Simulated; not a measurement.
# Pt2Sr2Sb, a composed functional: a self-consistent calculation at fixed positions

Program: an electronic-structure code (development build), plane waves with its own PAW datasets. The cell is a crystal's, with a point defect. It was generated, and needn't be a real material.

## Input

Lengths are in Å, energies in eV and positions fractional. Keys for the starting density, mixing and convergence are left out.

```yaml
crystal:
  lattice:
    - [2.197472, 3.884489, 0.057508]
    - [-2.269332, 3.925978, 0.062434]
    - [-0.009168, 0.128893, 8.424098]
  atoms:
    - { symbol: Pt, position: [0.022443, 0.973111, 0.012448] }
    - { symbol: Pt, position: [0.002147, 0.993859, 0.504694] }
    - { symbol: Sr, position: [0.325461, 0.336555, 0.24967] }
    - { symbol: Sr, position: [0.659796, 0.667664, 0.756009] }
    - { symbol: Sb, position: [0.329373, 0.337161, 0.747282] }
kpoints:
  mp_grid: { grid: [5, 5, 2], shift: [0.5, 0.5, 0.5] }
magnetization:
  spin_polarized: false
scf:
  occupations: { method: fermi_dirac, width: 0.043 }
  lower_state_search: "off"
hamiltonian:
  pseudopotentials: { kind: paw }
  xc: { exchange: rpw86, correlation: pbe }
basis:
  ecutwfc: 420
```

## Result

- Free energy: -38899.1551 eV per cell, -7779.8310 eV per atom (its zero depends on the PAW datasets)
- Energy extrapolated to zero smearing: -38899.1372 eV per cell
- Valence electrons: 71
- k-points at the start of the run: 25
- Spin: not polarised

Electrons near each atom are the smooth valence density's integral over a sphere (radii in Å: Pt 1.40, Sr 1.40, Sb 1.40). The spheres may overlap, only waves up to 11 Å⁻¹ are summed, and the values aren't ionic charges.

| Atom | Electrons |
|---|---|
| Pt 1 | 16.78 |
| Pt 2 | 16.75 |
| Sr 3 | 7.98 |
| Sr 4 | 8.49 |
| Sb 5 | 13.32 |

Long-wave Fourier components of the smooth valence density, as its integral over the cell times exp(-iG·r), in electrons:

| h k l | d, Å | Re | Im |
|---|---|---|---|
| 0 0 1 | 8.421 | 0.08 | 13.1 |
| 0 0 2 | 4.211 | 3.68 | -2.93 |
| 0 1 0 | 3.908 | 14.8 | -6.24 |
| 1 1 0 | 3.903 | 15.3 | 9.72 |
| 1 0 0 | 3.846 | 15.3 | -11.6 |
| 1 1 1 | 3.583 | 0.90 | -5.72 |
| 0 1 1 | 3.568 | -1.01 | -3.85 |
| 0 1 -1 | 3.522 | 0.54 | 7.67 |
| 1 0 1 | 3.517 | -1.04 | -7.15 |
| 1 1 -1 | 3.501 | -0.88 | 5.07 |
| 1 0 -1 | 3.481 | 0.63 | 4.57 |
| 1 1 2 | 2.907 | 30.3 | -9.06 |
| 0 1 2 | 2.889 | 29.3 | 7.20 |
| 1 0 2 | 2.859 | 28.0 | 3.85 |

This state isn't known to be the ground state.
